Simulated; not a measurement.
# Ho2Te2, PBE: a self-consistent calculation at fixed positions

Program: an electronic-structure code (development build), plane waves with its own PAW datasets. The cell matches entry 4031650 of the Crystallography Open Database, at 1.001 times its volume per atom.

## Input

Lengths are in Å, energies in eV and positions fractional. Keys for the starting density, mixing and convergence are left out.

```yaml
crystal:
  lattice:
    - [3.03708853, 3.03708853, 6.07417706]
    - [-3.03708853, 3.03708853, 0.0]
    - [3.03708853, 3.03708853, 0.0]
  atoms:
    - { symbol: Ho, position: [0.0, 0.0, 0.0], spin: 4.0 }
    - { symbol: Ho, position: [0.5, 0.5, 0.0], spin: -4.0 }
    - { symbol: Te, position: [0.0, 0.5, 0.5], spin: 0.0 }
    - { symbol: Te, position: [0.5, 0.0, 0.5], spin: 0.0 }
kpoints:
  mp_grid: { grid: [3, 4, 5], shift: [0.0, 0.5, 0.0] }
magnetization:
  spin_polarized: true
scf:
  occupations: { method: cold, width: 0.0886 }
hamiltonian:
  pseudopotentials: { kind: paw }
  xc: pbe
basis:
  ecutwfc: 420
```

## Result

- Free energy: -36604.4551 eV per cell, -9151.1138 eV per atom (its zero depends on the PAW datasets)
- Energy extrapolated to zero smearing: -36604.4563 eV per cell
- Valence electrons: 74
- k-points at the start of the run: 30 (the crystal's symmetry wasn't imposed)
- Spin: collinear
- Total spin moment of the cell: about 0.0 μB

Electrons near each atom are the smooth valence density's integral over a sphere (radii in Å: Ho 1.40, Te 1.40). The spheres may overlap, only waves up to 11 Å⁻¹ are summed, and the values aren't ionic charges. The spin moments are the program's own, from other spheres that don't overlap.

| Atom | Electrons | Spin moment, μB |
|---|---|---|
| Ho 1 | 18.97 | 3.34 |
| Ho 2 | 18.97 | -3.35 |
| Te 3 | 14.34 | 0.00 |
| Te 4 | 14.34 | 0.01 |

Long-wave Fourier components of the smooth valence density, as its integral over the cell times exp(-iG·r), in electrons:

| h k l | d, Å | Re | Im |
|---|---|---|---|
| 0 0 1 | 3.507 | 8.48 | 0.00 |
| 1 1 0 | 3.507 | 8.46 | 0.00 |
| 1 -1 0 | 3.507 | 8.47 | 0.00 |
| 2 0 1 | 3.507 | 8.48 | 0.00 |
| 1 1 1 | 3.037 | 46.4 | 0.00 |
| 1 -1 1 | 3.037 | 46.4 | 0.00 |
| 2 0 0 | 3.037 | 46.4 | 0.00 |
| 3 1 1 | 2.147 | 33.5 | 0.00 |
| 3 -1 1 | 2.147 | 33.5 | 0.00 |
| 0 2 0 | 2.147 | 33.5 | 0.00 |
| 1 1 -1 | 2.147 | 33.5 | 0.00 |
| 1 -1 -1 | 2.147 | 33.5 | 0.00 |
| 2 0 2 | 2.147 | 33.6 | 0.00 |
| 0 2 1 | 1.831 | 6.41 | 0.00 |

This state isn't known to be the ground state. An open f shell has many self-consistent states, and a run often ends in a higher one.
